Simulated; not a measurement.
# S8Cu4Cd2Ge2, PBE: a self-consistent calculation at fixed positions

Program: an electronic-structure code (development build), plane waves with its own PAW datasets. The cell is strained, with displaced atoms. It was generated, and needn't be a real material.

## Input

Lengths are in Å, energies in eV and positions fractional. Keys for the starting density, mixing and convergence are left out.

```yaml
crystal:
  lattice:
    - [7.67517, -0.013253, -0.025129]
    - [-0.011294, 6.504566, 0.065042]
    - [-0.020578, 0.062501, 6.271446]
  atoms:
    - { symbol: S, position: [0.249488, 0.329138, 0.352649] }
    - { symbol: S, position: [0.290333, 0.653163, 0.860141] }
    - { symbol: S, position: [0.776442, 0.333041, 0.374448] }
    - { symbol: S, position: [0.712784, 0.667953, 0.848525] }
    - { symbol: S, position: [0.009833, 0.193315, 0.835119] }
    - { symbol: S, position: [0.505525, 0.800567, 0.331444] }
    - { symbol: Cu, position: [0.241279, 0.321066, 0.009165] }
    - { symbol: Cu, position: [0.246294, 0.696902, 0.499795] }
    - { symbol: Cu, position: [0.746424, 0.31997, 0.992529] }
    - { symbol: Cu, position: [0.739927, 0.671962, 0.493953] }
    - { symbol: S, position: [0.006113, 0.851542, 0.381966] }
    - { symbol: S, position: [0.506167, 0.153298, 0.904045] }
    - { symbol: Cd, position: [0.999614, 0.860987, 0.989929] }
    - { symbol: Cd, position: [0.489197, 0.159696, 0.494251] }
    - { symbol: Ge, position: [0.985342, 0.172023, 0.4991] }
    - { symbol: Ge, position: [0.488821, 0.825354, 0.993988] }
kpoints:
  mp_grid: { grid: [3, 3, 3], shift: [0.5, 0.5, 0.5] }
magnetization:
  spin_polarized: false
scf:
  occupations: { method: fermi_dirac }
  lower_state_search: "off"
hamiltonian:
  pseudopotentials: { kind: paw }
  xc: pbe
basis:
  ecutwfc: 420
```

## Result

- Free energy: -58820.8720 eV per cell, -3676.3045 eV per atom (its zero depends on the PAW datasets)
- Energy extrapolated to zero smearing: -58820.8718 eV per cell
- Valence electrons: 192
- k-points at the start of the run: 14
- Spin: not polarised

Electrons near each atom are the smooth valence density's integral over a sphere (radii in Å: S 1.32, Cu 1.40, Cd 1.40, Ge 1.40). The spheres may overlap, only waves up to 11 Å⁻¹ are summed, and the values aren't ionic charges.

| Atom | Electrons |
|---|---|
| S 1 | 5.51 |
| S 2 | 5.57 |
| S 3 | 5.59 |
| S 4 | 5.47 |
| S 5 | 5.64 |
| S 6 | 5.60 |
| Cu 7 | 18.84 |
| Cu 8 | 18.67 |
| Cu 9 | 18.62 |
| Cu 10 | 18.77 |
| S 11 | 5.51 |
| S 12 | 5.52 |
| Cd 13 | 18.79 |
| Cd 14 | 18.86 |
| Ge 15 | 13.57 |
| Ge 16 | 13.77 |

Long-wave Fourier components of the smooth valence density, as the integral over the cell of the density times exp(-iG·r), in electrons:

| h k l | d, Å | Re | Im |
|---|---|---|---|
| 1 0 0 | 7.675 | -1.84 | -1.14 |
| 0 1 0 | 6.504 | 2.44 | -1.20 |
| 0 0 1 | 6.270 | 0.03 | -0.23 |
| 1 -1 0 | 4.970 | 1.76 | -4.24 |
| 1 1 0 | 4.954 | 4.48 | -0.90 |
| 1 0 -1 | 4.871 | 8.79 | -2.25 |
| 1 0 1 | 4.840 | 5.41 | -0.14 |
| 0 1 1 | 4.560 | -0.64 | -13.9 |
| 0 1 -1 | 4.470 | 2.12 | -14.3 |
| 1 -1 -1 | 3.932 | 7.35 | 5.10 |
| 1 1 1 | 3.908 | 7.11 | 4.51 |
| 1 1 -1 | 3.866 | 4.36 | -1.98 |
| 1 -1 1 | 3.859 | 6.37 | 3.24 |
| 2 0 0 | 3.837 | -11.0 | 0.44 |

This state isn't known to be the ground state.
